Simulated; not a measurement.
# SrIO2, PBE: a self-consistent calculation at fixed positions

Program: an electronic-structure code (development build), plane waves with its own PAW datasets. The cell is a known structure type with other elements put in, at an estimated volume. It was generated, and needn't be a real material.

## Input

Lengths are in Å, energies in eV and positions fractional. Keys for the starting density, mixing and convergence are left out.

```yaml
crystal:
  lattice:
    - [4.560272, 0.0, 0.0]
    - [0.0, 4.560272, 0.0]
    - [0.0, 0.0, 3.970384]
  atoms:
    - { symbol: Sr, position: [0.5, 0.5, 0.5] }
    - { symbol: I, position: [0.0, 0.0, 0.0] }
    - { symbol: O, position: [0.5, 0.0, 0.0] }
    - { symbol: O, position: [0.0, 0.5, 0.0] }
kpoints:
  mp_grid: { grid: [4, 4, 5], shift: [0.0, 0.0, 0.0] }
magnetization:
  spin_polarized: false
scf:
  occupations: { method: fermi_dirac }
  lower_state_search: "off"
hamiltonian:
  pseudopotentials: { kind: paw }
  xc: pbe
basis:
  ecutwfc: 420
```

## Result

- Free energy: -12191.8896 eV per cell, -3047.9724 eV per atom (its zero depends on the PAW datasets)
- Energy extrapolated to zero smearing: -12191.8894 eV per cell
- Valence electrons: 39
- k-points at the start of the run: 18
- Spin: not polarised

Electrons near each atom are the smooth valence density's integral over a sphere (radii in Å: Sr 1.40, I 1.40, O 0.95). The spheres may overlap, only waves up to 11 Å⁻¹ are summed, and the values aren't ionic charges.

| Atom | Electrons |
|---|---|
| Sr 1 | 7.88 |
| I 2 | 15.06 |
| O 3 | 5.53 |
| O 4 | 5.53 |

Long-wave Fourier components of the smooth valence density, as its integral over the cell times exp(-iG·r), in electrons:

| h k l | d, Å | Re | Im |
|---|---|---|---|
| 0 1 0 | 4.560 | 6.52 | 0.00 |
| 1 0 0 | 4.560 | 6.52 | 0.00 |
| 0 0 1 | 3.970 | 16.5 | 0.00 |
| 1 1 0 | 3.225 | 6.28 | 0.00 |
| 1 -1 0 | 3.225 | 6.28 | 0.00 |
| 0 1 1 | 2.994 | 14.5 | 0.00 |
| 0 1 -1 | 2.994 | 14.5 | 0.00 |
| 1 0 1 | 2.994 | 14.5 | 0.00 |
| 1 0 -1 | 2.994 | 14.5 | 0.00 |
| 1 1 1 | 2.503 | -2.96 | 0.00 |
| 1 1 -1 | 2.503 | -2.96 | 0.00 |
| 1 -1 1 | 2.503 | -2.96 | 0.00 |
| 1 -1 -1 | 2.503 | -2.96 | 0.00 |
| 0 2 0 | 2.280 | 18.0 | 0.00 |

This state isn't known to be the ground state.
